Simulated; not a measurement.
# Zr2O2Si2, PBE0: a self-consistent calculation at fixed positions

Program: an electronic-structure code (development build), plane waves with its own PAW datasets. The cell matches entry 1538428 of the Crystallography Open Database, at 0.988 times its volume per atom.

## Input

Lengths are in Å, energies in eV and positions fractional. Keys for the starting density, mixing and convergence are left out.

```yaml
crystal:
  lattice:
    - [3.505504, 0.0, 0.0]
    - [0.0, 3.505504, 0.0]
    - [0.0, 0.0, 7.897343]
  atoms:
    - { symbol: Zr, position: [0.0, 0.5, 0.27] }
    - { symbol: Zr, position: [0.5, 0.0, 0.73] }
    - { symbol: O, position: [0.0, 0.5, 0.625] }
    - { symbol: O, position: [0.5, 0.0, 0.375] }
    - { symbol: Si, position: [0.0, 0.0, 0.0] }
    - { symbol: Si, position: [0.5, 0.5, 0.0] }
kpoints:
  mp_grid: { grid: [3, 3, 1], shift: [0, 0, 0] }
magnetization:
  spin_polarized: false
scf:
  occupations: { method: fermi_dirac, width: 0.1093 }
hamiltonian:
  pseudopotentials: { kind: paw }
  xc: pbe0
basis:
  ecutwfc: 420
```

## Result

The hybrid ran on the mesh above. Its free energy and density were then corrected to a 5×5×3 mesh, by adding the change that a PBE run showed between the two meshes.

- Free energy: -10782.1755 eV per cell, -1797.0293 eV per atom (its zero depends on the PAW datasets)
- Valence electrons: 44
- k-points at the start of the run: 3
- Spin: not polarised

Electrons near each atom are the smooth valence density's integral over a sphere (radii in Å: Zr 1.40, O 0.95, Si 1.40). The spheres may overlap, only waves up to 11 Å⁻¹ are summed, and the values aren't ionic charges.

| Atom | Electrons |
|---|---|
| Zr 1 | 9.71 |
| Zr 2 | 9.71 |
| O 3 | 5.51 |
| O 4 | 5.51 |
| Si 5 | 3.75 |
| Si 6 | 3.75 |

Long-wave Fourier components of the smooth valence density, as its integral over the cell times exp(-iG·r), in electrons:

| h k l | d, Å | Re | Im |
|---|---|---|---|
| 0 0 1 | 7.897 | -4.10 | 0.00 |
| 0 0 2 | 3.949 | -10.8 | 0.00 |
| 0 1 1 | 3.204 | 0.00 | 5.74 |
| 0 1 -1 | 3.204 | 0.00 | -5.74 |
| 1 0 1 | 3.204 | 0.00 | -5.74 |
| 1 0 -1 | 3.204 | 0.00 | 5.74 |
| 0 0 3 | 2.632 | 10.2 | 0.00 |
| 0 1 2 | 2.622 | 0.00 | 5.87 |
| 0 1 -2 | 2.622 | 0.00 | -5.87 |
| 1 0 2 | 2.622 | 0.00 | -5.87 |
| 1 0 -2 | 2.622 | 0.00 | 5.87 |
| 1 1 0 | 2.479 | -15.7 | 0.00 |
| 1 -1 0 | 2.479 | -15.7 | 0.00 |
| 1 1 1 | 2.365 | 7.05 | 0.00 |

This state isn't known to be the ground state.
